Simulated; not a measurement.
# Si2O4, a composed functional: a self-consistent calculation at fixed positions

Program: an electronic-structure code (development build), plane waves with its own PAW datasets. The cell matches entry 9001683 of the Crystallography Open Database, at 1.002 times its volume per atom.

## Input

Lengths are in Å, energies in eV and positions fractional. Keys for the starting density, mixing and convergence are left out.

```yaml
crystal:
  lattice:
    - [4.17991112, 0.0, 0.0]
    - [0.0, 4.17991112, 0.0]
    - [0.0, 0.0, 2.66686595]
  atoms:
    - { symbol: Si, position: [0.0, 0.0, 0.0] }
    - { symbol: Si, position: [0.5, 0.5, 0.5] }
    - { symbol: O, position: [0.3059, 0.3059, 0.0] }
    - { symbol: O, position: [0.1941, 0.8059, 0.5] }
    - { symbol: O, position: [0.6941, 0.6941, 0.0] }
    - { symbol: O, position: [0.8059, 0.1941, 0.5] }
kpoints:
  mp_grid: { grid: [4, 4, 7], shift: [0.0, 0.0, 0.5] }
magnetization:
  spin_polarized: false
scf:
  occupations: { method: fermi_dirac }
  lower_state_search: "off"
hamiltonian:
  pseudopotentials: { kind: paw }
  xc: { exchange: b88, correlation: lyp }
basis:
  ecutwfc: 420
```

## Result

- Free energy: -3561.5851 eV per cell, -593.5975 eV per atom (its zero depends on the PAW datasets)
- Energy extrapolated to zero smearing: -3561.5851 eV per cell
- Valence electrons: 32
- k-points at the start of the run: 24
- Spin: not polarised

Electrons near each atom are the smooth valence density's integral over a sphere (radii in Å: Si 1.40, O 0.95). The spheres may overlap, only waves up to 11 Å⁻¹ are summed, and the values aren't ionic charges.

| Atom | Electrons |
|---|---|
| Si 1 | 6.51 |
| Si 2 | 6.51 |
| O 3 | 6.02 |
| O 4 | 6.02 |
| O 5 | 6.02 |
| O 6 | 6.02 |

Long-wave Fourier components of the smooth valence density, as its integral over the cell times exp(-iG·r), in electrons:

| h k l | d, Å | Re | Im |
|---|---|---|---|
| 1 1 0 | 2.956 | 3.80 | 0.00 |
| 1 -1 0 | 2.956 | 3.80 | 0.00 |
| 0 1 1 | 2.248 | -4.43 | 0.00 |
| 0 1 -1 | 2.248 | -4.43 | 0.00 |
| 1 0 1 | 2.248 | -4.43 | 0.00 |
| 1 0 -1 | 2.248 | -4.43 | 0.00 |
| 0 2 0 | 2.090 | -9.64 | 0.00 |
| 2 0 0 | 2.090 | -9.64 | 0.00 |
| 1 1 1 | 1.980 | -10.9 | 0.00 |
| 1 1 -1 | 1.980 | -10.9 | 0.00 |
| 1 -1 1 | 1.980 | 10.9 | 0.00 |
| 1 -1 -1 | 1.980 | 10.9 | 0.00 |
| 1 2 0 | 1.869 | 6.93 | 0.00 |
| 1 -2 0 | 1.869 | -6.93 | 0.00 |

This state isn't known to be the ground state.
